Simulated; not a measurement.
# Cu4CdHo, PBE: a self-consistent calculation at fixed positions

Program: an electronic-structure code (development build), plane waves with its own PAW datasets. The cell matches entry 7222713 of the Crystallography Open Database, at 1.013 times its volume per atom.

## Input

Lengths are in Å, energies in eV and positions fractional. Keys for the starting density, mixing and convergence are left out.

```yaml
crystal:
  lattice:
    - [0.0, 3.63147933, 3.63147933]
    - [3.63147933, 0.0, 3.63147933]
    - [3.63147933, 3.63147933, 0.0]
  atoms:
    - { symbol: Cu, position: [0.37423, 0.37423, 0.37423], spin: 1.0 }
    - { symbol: Cu, position: [0.87731, 0.37423, 0.37423], spin: 1.0 }
    - { symbol: Cu, position: [0.37423, 0.37423, 0.87731], spin: 1.0 }
    - { symbol: Cu, position: [0.37423, 0.87731, 0.37423], spin: 1.0 }
    - { symbol: Cd, position: [0.0, 0.0, 0.0] }
    - { symbol: Ho, position: [0.75, 0.75, 0.75], spin: 4.0 }
kpoints:
  mp_grid: { grid: [4, 4, 4], shift: [0.0, 0.0, 0.0] }
magnetization:
  spin_polarized: true
scf:
  occupations: { method: fermi_dirac }
hamiltonian:
  pseudopotentials: { kind: paw }
  xc: pbe
basis:
  ecutwfc: 420
```

## Result

- Free energy: -46075.6844 eV per cell, -7679.2807 eV per atom (its zero depends on the PAW datasets)
- Energy extrapolated to zero smearing: -46075.5734 eV per cell
- Valence electrons: 117
- k-points at the start of the run: 36 (the crystal's symmetry wasn't imposed)
- Spin: collinear
- Total spin moment of the cell: about 3.8 μB

Electrons near each atom are the smooth valence density's integral over a sphere (radii in Å: Cu 1.40, Cd 1.40, Ho 1.40). The spheres may overlap, only waves up to 11 Å⁻¹ are summed, and the values aren't ionic charges. The spin moments are the program's own, from other spheres that don't overlap.

| Atom | Electrons | Spin moment, μB |
|---|---|---|
| Cu 1 | 18.65 | 0.01 |
| Cu 2 | 18.65 | 0.02 |
| Cu 3 | 18.65 | 0.02 |
| Cu 4 | 18.65 | 0.02 |
| Cd 5 | 18.87 | 0.01 |
| Ho 6 | 18.95 | 3.67 |

Long-wave Fourier components of the smooth valence density, as its integral over the cell times exp(-iG·r), in electrons:

| h k l | d, Å | Re | Im |
|---|---|---|---|
| 0 1 0 | 4.193 | -6.83 | -7.32 |
| 1 0 0 | 4.193 | -6.83 | -7.32 |
| 0 0 1 | 4.193 | -6.83 | -7.32 |
| 1 1 1 | 4.193 | -6.83 | 7.32 |
| 1 1 0 | 3.631 | -0.67 | 0.00 |
| 0 1 1 | 3.631 | -0.67 | 0.00 |
| 1 0 1 | 3.631 | -0.67 | 0.00 |
| 1 -1 0 | 2.568 | 23.9 | 0.00 |
| 0 1 -1 | 2.568 | 23.9 | 0.00 |
| 1 0 -1 | 2.568 | 23.9 | 0.00 |
| 1 2 1 | 2.568 | 23.9 | 0.00 |
| 2 1 1 | 2.568 | 23.9 | 0.00 |
| 1 1 2 | 2.568 | 23.9 | 0.00 |
| 0 2 1 | 2.190 | 27.5 | -27.4 |

This state isn't known to be the ground state. An open f shell has many self-consistent states, and a run often ends in a higher one.
